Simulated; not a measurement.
# Cr4Pb2O4, r2SCAN: a self-consistent calculation at fixed positions

Program: an electronic-structure code (development build), plane waves with its own PAW datasets. The cell is a known structure type with other elements put in, at an estimated volume. It was generated, and needn't be a real material.

## Input

Lengths are in Å, energies in eV and positions fractional. Keys for the starting density, mixing and convergence are left out.

```yaml
crystal:
  lattice:
    - [4.10579203, 4.13919741, 0.0]
    - [4.10579203, -4.13919741, 0.0]
    - [4.06749297, 0.0, -4.42010414]
  atoms:
    - { symbol: Cr, position: [0.0, 0.0, 0.0] }
    - { symbol: Cr, position: [0.0, 0.0, 0.5] }
    - { symbol: Pb, position: [0.3725, 0.6275, 0.75] }
    - { symbol: Pb, position: [0.6275, 0.3725, 0.25] }
    - { symbol: O, position: [0.3541, 0.9875, 0.7899] }
    - { symbol: O, position: [0.0125, 0.6459, 0.7101] }
    - { symbol: O, position: [0.6459, 0.0125, 0.2101] }
    - { symbol: O, position: [0.9875, 0.3541, 0.2899] }
    - { symbol: Cr, position: [0.5, 0.0, 0.0] }
    - { symbol: Cr, position: [0.0, 0.5, 0.5] }
kpoints:
  mp_grid: { grid: [4, 4, 4], shift: [0.5, 0.5, 0.0] }
magnetization:
  spin_polarized: false
scf:
  occupations: { method: fermi_dirac, width: 0.1035 }
  lower_state_search: "off"
hamiltonian:
  pseudopotentials: { kind: paw }
  xc: r2scan
basis:
  ecutwfc: 500
```

## Result

- Free energy: -39638.1817 eV per cell, -3963.8182 eV per atom (its zero depends on the PAW datasets)
- Energy extrapolated to zero smearing: -39637.9197 eV per cell
- Valence electrons: 108
- k-points at the start of the run: 22
- Spin: not polarised

Electrons near each atom are the smooth valence density's integral over a sphere (radii in Å: Cr 1.40, Pb 1.40, O 0.95). The spheres may overlap, only waves up to 11 Å⁻¹ are summed, and the values aren't ionic charges.

| Atom | Electrons |
|---|---|
| Cr 1 | 13.72 |
| Cr 2 | 13.72 |
| Pb 3 | 12.01 |
| Pb 4 | 12.01 |
| O 5 | 5.80 |
| O 6 | 5.80 |
| O 7 | 5.80 |
| O 8 | 5.80 |
| Cr 9 | 13.75 |
| Cr 10 | 13.75 |

Long-wave Fourier components of the smooth valence density, as its integral over the cell times exp(-iG·r), in electrons:

| h k l | d, Å | Re | Im |
|---|---|---|---|
| 0 1 0 | 4.881 | 12.9 | 0.00 |
| 1 0 0 | 4.881 | 12.9 | 0.00 |
| 0 1 1 | 4.853 | 3.56 | 0.00 |
| 1 0 1 | 4.853 | -3.56 | 0.00 |
| 1 -1 0 | 4.139 | -14.1 | 0.00 |
| 1 -1 1 | 3.021 | -2.45 | 0.00 |
| 1 -1 -1 | 3.021 | 2.45 | 0.00 |
| 1 1 0 | 3.021 | 5.36 | 0.00 |
| 1 1 2 | 2.995 | 0.31 | 0.00 |
| 0 2 1 | 2.915 | 23.9 | 0.00 |
| 2 0 1 | 2.915 | -23.9 | 0.00 |
| 0 1 -1 | 2.636 | 36.2 | 0.00 |
| 1 0 -1 | 2.636 | -36.2 | 0.00 |
| 0 1 2 | 2.623 | 25.8 | 0.00 |

This state isn't known to be the ground state.
